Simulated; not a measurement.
# CCl3, r2SCAN: a self-consistent calculation at fixed positions

Program: an electronic-structure code (development build), plane waves with its own PAW datasets. The system is an isolated atom, molecule or cluster in a periodic box.

## Input

Lengths are in Å, energies in eV and positions fractional. Keys for the starting density, mixing and convergence are left out.

```yaml
crystal:
  lattice:
    - [11.588131, 0.0, 0.0]
    - [0.0, 9.052104, 0.0]
    - [0.0, 0.0, 11.123675]
  atoms:
    - { symbol: C, position: [0.51524544, 0.450486503, 0.517172321], spin: 1.0 }
    - { symbol: Cl, position: [0.575950864, 0.477265008, 0.37458537] }
    - { symbol: Cl, position: [0.383401631, 0.549513497, 0.532059932] }
    - { symbol: Cl, position: [0.616598369, 0.518524439, 0.62541463] }
kpoints:
  mp_grid: { grid: [1, 1, 1], shift: [0.0, 0.0, 0.0] }
magnetization:
  spin_polarized: true
scf:
  occupations: { method: gaussian, width: 0.0417 }
hamiltonian:
  pseudopotentials: { kind: paw }
  xc: r2scan
basis:
  ecutwfc: 500
```

## Result

- Free energy: -3501.4234 eV per cell, -875.3559 eV per atom (its zero depends on the PAW datasets)
- Energy extrapolated to zero smearing: -3501.4234 eV per cell
- Valence electrons: 25
- k-points at the start of the run: 1
- Spin: collinear
- Total spin moment of the cell: about 1.0 μB

Electrons near each atom are the smooth valence density's integral over a sphere (radii in Å: C 1.06, Cl 1.28). The spheres may overlap, only waves up to 11 Å⁻¹ are summed, and the values aren't ionic charges. The spin moments are the program's own, from other spheres that don't overlap.

| Atom | Electrons | Spin moment, μB |
|---|---|---|
| C 1 | 3.87 | 0.41 |
| Cl 2 | 6.34 | 0.05 |
| Cl 3 | 6.31 | 0.06 |
| Cl 4 | 6.31 | 0.05 |

Long-wave Fourier components of the smooth valence density, as its integral over the cell times exp(-iG·r), in electrons:

| h k l | d, Å | Re | Im |
|---|---|---|---|
| 1 0 0 | 11.588 | -19.6 | 3.42 |
| 0 0 1 | 11.124 | -19.6 | 1.74 |
| 0 1 0 | 9.052 | -22.5 | 0.65 |
| 1 0 1 | 8.025 | 15.3 | -1.97 |
| 1 0 -1 | 8.025 | 15.6 | -0.57 |
| 1 1 0 | 7.134 | 18.9 | -3.36 |
| 1 -1 0 | 7.134 | 16.4 | -3.16 |
| 0 1 1 | 7.021 | 16.2 | -2.20 |
| 0 1 -1 | 7.021 | 19.0 | 0.91 |
| 1 1 1 | 6.005 | -13.8 | 1.71 |
| 1 1 -1 | 6.005 | -16.3 | 1.15 |
| 1 -1 1 | 6.005 | -13.5 | 2.09 |
| 1 -1 -1 | 6.005 | -11.8 | 0.20 |
| 2 0 0 | 5.794 | 7.82 | -5.28 |

This state isn't known to be the ground state.
